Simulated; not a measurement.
# Cu2As2Ho2, PBEsol: a self-consistent calculation at fixed positions

Program: an electronic-structure code (development build), plane waves with its own PAW datasets. The system is an isolated atom, molecule or cluster in a periodic box.

## Input

Lengths are in Å, energies in eV and positions fractional. Keys for the starting density, mixing and convergence are left out.

```yaml
crystal:
  lattice:
    - [14.731142, 0.0, 0.0]
    - [0.0, 14.731142, 0.0]
    - [0.0, 0.0, 14.731142]
  atoms:
    - { symbol: Cu, position: [0.5, 0.5, 0.5], spin: 1 }
    - { symbol: As, position: [0.5, 0.632026065, 0.391470838] }
    - { symbol: Ho, position: [0.632026065, 0.5, 0.323967482], spin: 4 }
    - { symbol: As, position: [0.5, 0.367973935, 0.391470838] }
    - { symbol: Ho, position: [0.367973935, 0.5, 0.323967482], spin: 4 }
    - { symbol: Cu, position: [0.632026065, 0.367973935, 0.5], spin: 1 }
kpoints:
  mp_grid: { grid: [1, 1, 1], shift: [0.0, 0.0, 0.0] }
magnetization:
  spin_polarized: true
scf:
  occupations: { method: cold, width: 0.037 }
hamiltonian:
  pseudopotentials: { kind: paw }
  xc: pbesol
basis:
  ecutwfc: 420
```

## Result

- Free energy: -45212.9702 eV per cell, -7535.4950 eV per atom (its zero depends on the PAW datasets)
- Energy extrapolated to zero smearing: -45212.9702 eV per cell
- Valence electrons: 110
- k-points at the start of the run: 1
- Spin: collinear
- Total spin moment of the cell: about 8.0 μB

Electrons near each atom are the smooth valence density's integral over a sphere (radii in Å: Cu 1.40, As 1.40, Ho 1.40). The spheres may overlap, only waves up to 11 Å⁻¹ are summed, and the values aren't ionic charges. The spin moments are the program's own, from other spheres that don't overlap.

| Atom | Electrons | Spin moment, μB |
|---|---|---|
| Cu 1 | 18.25 | 0.10 |
| As 2 | 13.89 | 0.10 |
| Ho 3 | 18.86 | 3.36 |
| As 4 | 13.96 | 0.13 |
| Ho 5 | 18.85 | 3.35 |
| Cu 6 | 18.12 | 0.07 |

Long-wave Fourier components of the smooth valence density, as its integral over the cell times exp(-iG·r), in electrons:

| h k l | d, Å | Re | Im |
|---|---|---|---|
| 0 0 1 | 14.731 | -79.0 | -54.9 |
| 0 1 0 | 14.731 | -91.9 | -13.8 |
| 1 0 0 | 14.731 | -88.9 | 13.8 |
| 0 1 1 | 10.416 | 64.2 | 61.3 |
| 0 1 -1 | 10.416 | 64.2 | -34.0 |
| 1 0 1 | 10.416 | 65.9 | 28.8 |
| 1 0 -1 | 10.416 | 65.9 | -56.2 |
| 1 1 0 | 10.416 | 83.6 | -0.10 |
| 1 -1 0 | 10.416 | 63.5 | -18.4 |
| 1 1 1 | 8.505 | -63.4 | -35.6 |
| 1 1 -1 | 8.505 | -63.4 | 35.9 |
| 1 -1 1 | 8.505 | -43.5 | -17.4 |
| 1 -1 -1 | 8.505 | -43.5 | 53.9 |
| 0 0 2 | 7.366 | 19.4 | 58.1 |

This state isn't known to be the ground state.
